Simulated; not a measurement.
# O8Ag6As2, PBE: a self-consistent calculation at fixed positions

Program: an electronic-structure code (development build), plane waves with its own PAW datasets. The cell is strained, with displaced atoms. It was generated, and needn't be a real material.

## Input

Lengths are in Å, energies in eV and positions fractional. Keys for the starting density, mixing and convergence are left out.

```yaml
crystal:
  lattice:
    - [6.03882, -0.039725, 0.012362]
    - [-0.039725, 6.021274, -0.025795]
    - [0.012362, -0.025795, 6.141592]
  atoms:
    - { symbol: O, position: [0.344915, 0.339194, 0.349535] }
    - { symbol: O, position: [0.841265, 0.133732, 0.156879] }
    - { symbol: O, position: [0.636639, 0.653748, 0.35799] }
    - { symbol: O, position: [0.15479, 0.836681, 0.165555] }
    - { symbol: O, position: [0.351055, 0.654075, 0.658992] }
    - { symbol: O, position: [0.832086, 0.860915, 0.864209] }
    - { symbol: O, position: [0.653844, 0.369992, 0.662195] }
    - { symbol: O, position: [0.149791, 0.162059, 0.863525] }
    - { symbol: Ag, position: [0.513489, 0.24874, 0.006384] }
    - { symbol: Ag, position: [0.732435, 0.00398, 0.490537] }
    - { symbol: Ag, position: [0.487061, 0.735021, 0.997954] }
    - { symbol: Ag, position: [0.23421, 0.005027, 0.48035] }
    - { symbol: Ag, position: [0.000874, 0.497368, 0.254776] }
    - { symbol: Ag, position: [0.985875, 0.477514, 0.737571] }
    - { symbol: As, position: [0.982163, 0.010473, 0.014303] }
    - { symbol: As, position: [0.485669, 0.486474, 0.496802] }
kpoints:
  mp_grid: { grid: [3, 3, 3], shift: [0.5, 0.0, 0.0] }
magnetization:
  spin_polarized: false
scf:
  occupations: { method: fermi_dirac, width: 0.0978 }
  lower_state_search: "off"
hamiltonian:
  pseudopotentials: { kind: paw }
  xc: pbe
basis:
  ecutwfc: 420
```

## Result

- Free energy: -59779.7232 eV per cell, -3736.2327 eV per atom (its zero depends on the PAW datasets)
- Energy extrapolated to zero smearing: -59779.7082 eV per cell
- Valence electrons: 192
- k-points at the start of the run: 14
- Spin: not polarised

Electrons near each atom are the smooth valence density's integral over a sphere (radii in Å: O 0.95, Ag 1.40, As 1.40). The spheres may overlap, only waves up to 11 Å⁻¹ are summed, and the values aren't ionic charges.

| Atom | Electrons |
|---|---|
| O 1 | 6.01 |
| O 2 | 6.23 |
| O 3 | 5.87 |
| O 4 | 5.72 |
| O 5 | 5.81 |
| O 6 | 5.90 |
| O 7 | 5.87 |
| O 8 | 5.80 |
| Ag 9 | 17.91 |
| Ag 10 | 17.90 |
| Ag 11 | 17.93 |
| Ag 12 | 17.95 |
| Ag 13 | 17.90 |
| Ag 14 | 17.96 |
| As 15 | 18.68 |
| As 16 | 18.58 |

Long-wave Fourier components of the smooth valence density, as the integral over the cell of the density times exp(-iG·r), in electrons:

| h k l | d, Å | Re | Im |
|---|---|---|---|
| 0 0 1 | 6.141 | -1.21 | -5.45 |
| 1 0 0 | 6.038 | -1.23 | 1.87 |
| 0 1 0 | 6.021 | -1.28 | -5.01 |
| 0 1 -1 | 4.318 | 6.31 | 5.66 |
| 1 0 1 | 4.314 | 2.13 | 1.48 |
| 1 0 -1 | 4.297 | 8.30 | 4.06 |
| 1 -1 0 | 4.292 | 5.92 | 5.19 |
| 0 1 1 | 4.281 | 8.80 | -4.45 |
| 1 1 0 | 4.236 | 10.2 | -1.01 |
| 1 -1 1 | 3.533 | -1.86 | 1.74 |
| 1 -1 -1 | 3.503 | 2.70 | 3.70 |
| 1 1 -1 | 3.492 | 0.47 | 1.41 |
| 1 1 1 | 3.482 | 9.26 | -0.51 |
| 0 0 2 | 3.071 | 33.7 | 2.77 |

This state isn't known to be the ground state.
